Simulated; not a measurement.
# Mg3Tl3Ce3, PBE: a self-consistent calculation at fixed positions

Program: an electronic-structure code (development build), plane waves with its own PAW datasets. The cell matches entry 7222793 of the Crystallography Open Database, at 0.987 times its volume per atom.

## Input

Lengths are in Å, energies in eV and positions fractional. Keys for the starting density, mixing and convergence are left out.

```yaml
crystal:
  lattice:
    - [7.70827143, 0.0, 0.0]
    - [-3.85413572, 6.67555624, 0.0]
    - [0.0, 0.0, 4.71747008]
  atoms:
    - { symbol: Mg, position: [0.7561, 0.0, 0.5], spin: 0.0 }
    - { symbol: Mg, position: [0.2439, 0.2439, 0.5], spin: 0.0 }
    - { symbol: Mg, position: [0.0, 0.7561, 0.5], spin: 0.0 }
    - { symbol: Tl, position: [0.0, 0.0, 0.0], spin: 0.0 }
    - { symbol: Tl, position: [0.6667, 0.3333, 0.5], spin: 0.0 }
    - { symbol: Tl, position: [0.3333, 0.6667, 0.5], spin: 0.0 }
    - { symbol: Ce, position: [0.42431, 0.0, 0.0], spin: 1.0 }
    - { symbol: Ce, position: [0.57569, 0.57569, 0.0], spin: 1.0 }
    - { symbol: Ce, position: [0.0, 0.42431, 0.0], spin: 1.0 }
kpoints:
  mp_grid: { grid: [3, 3, 4], shift: [0.0, 0.0, 0.5] }
magnetization:
  spin_polarized: true
scf:
  occupations: { method: fermi_dirac, width: 0.043 }
hamiltonian:
  pseudopotentials: { kind: paw }
  xc: pbe
basis:
  ecutwfc: 420
```

## Result

- Free energy: -59832.6882 eV per cell, -6648.0765 eV per atom (its zero depends on the PAW datasets)
- Energy extrapolated to zero smearing: -59832.6335 eV per cell
- Valence electrons: 105
- k-points at the start of the run: 18 (the crystal's symmetry wasn't imposed)
- Spin: collinear
- Total spin moment of the cell: about 3.0 μB

Electrons near each atom are the smooth valence density's integral over a sphere (radii in Å: Mg 1.40, Tl 1.40, Ce 1.40). The spheres may overlap, only waves up to 11 Å⁻¹ are summed, and the values aren't ionic charges. The spin moments are the program's own, from other spheres that don't overlap.

| Atom | Electrons | Spin moment, μB |
|---|---|---|
| Mg 1 | 8.93 | 0.00 |
| Mg 2 | 8.93 | 0.00 |
| Mg 3 | 8.93 | 0.00 |
| Tl 4 | 11.45 | -0.01 |
| Tl 5 | 11.50 | -0.01 |
| Tl 6 | 11.50 | -0.01 |
| Ce 7 | 9.30 | 0.93 |
| Ce 8 | 9.30 | 0.93 |
| Ce 9 | 9.30 | 0.93 |

Long-wave Fourier components of the smooth valence density, as its integral over the cell times exp(-iG·r), in electrons:

| h k l | d, Å | Re | Im |
|---|---|---|---|
| 1 -1 0 | 6.676 | 2.24 | 0.00 |
| 1 0 0 | 6.676 | 2.25 | 0.00 |
| 0 1 0 | 6.676 | 2.25 | 0.00 |
| 0 0 1 | 4.718 | -11.6 | 0.00 |
| 2 -1 0 | 3.854 | 11.3 | -3.92 |
| 1 -2 0 | 3.854 | 11.3 | 3.92 |
| 1 1 0 | 3.854 | 11.3 | 3.92 |
| 1 -1 1 | 3.853 | 3.97 | 0.00 |
| 1 -1 -1 | 3.853 | 3.96 | 0.00 |
| 1 0 1 | 3.853 | 3.96 | 0.00 |
| 1 0 -1 | 3.853 | 3.95 | 0.00 |
| 0 1 1 | 3.853 | 3.96 | 0.00 |
| 0 1 -1 | 3.853 | 3.96 | 0.00 |
| 2 -2 0 | 3.338 | 4.13 | 0.00 |

This state isn't known to be the ground state. An open f shell has many self-consistent states, and a run often ends in a higher one.
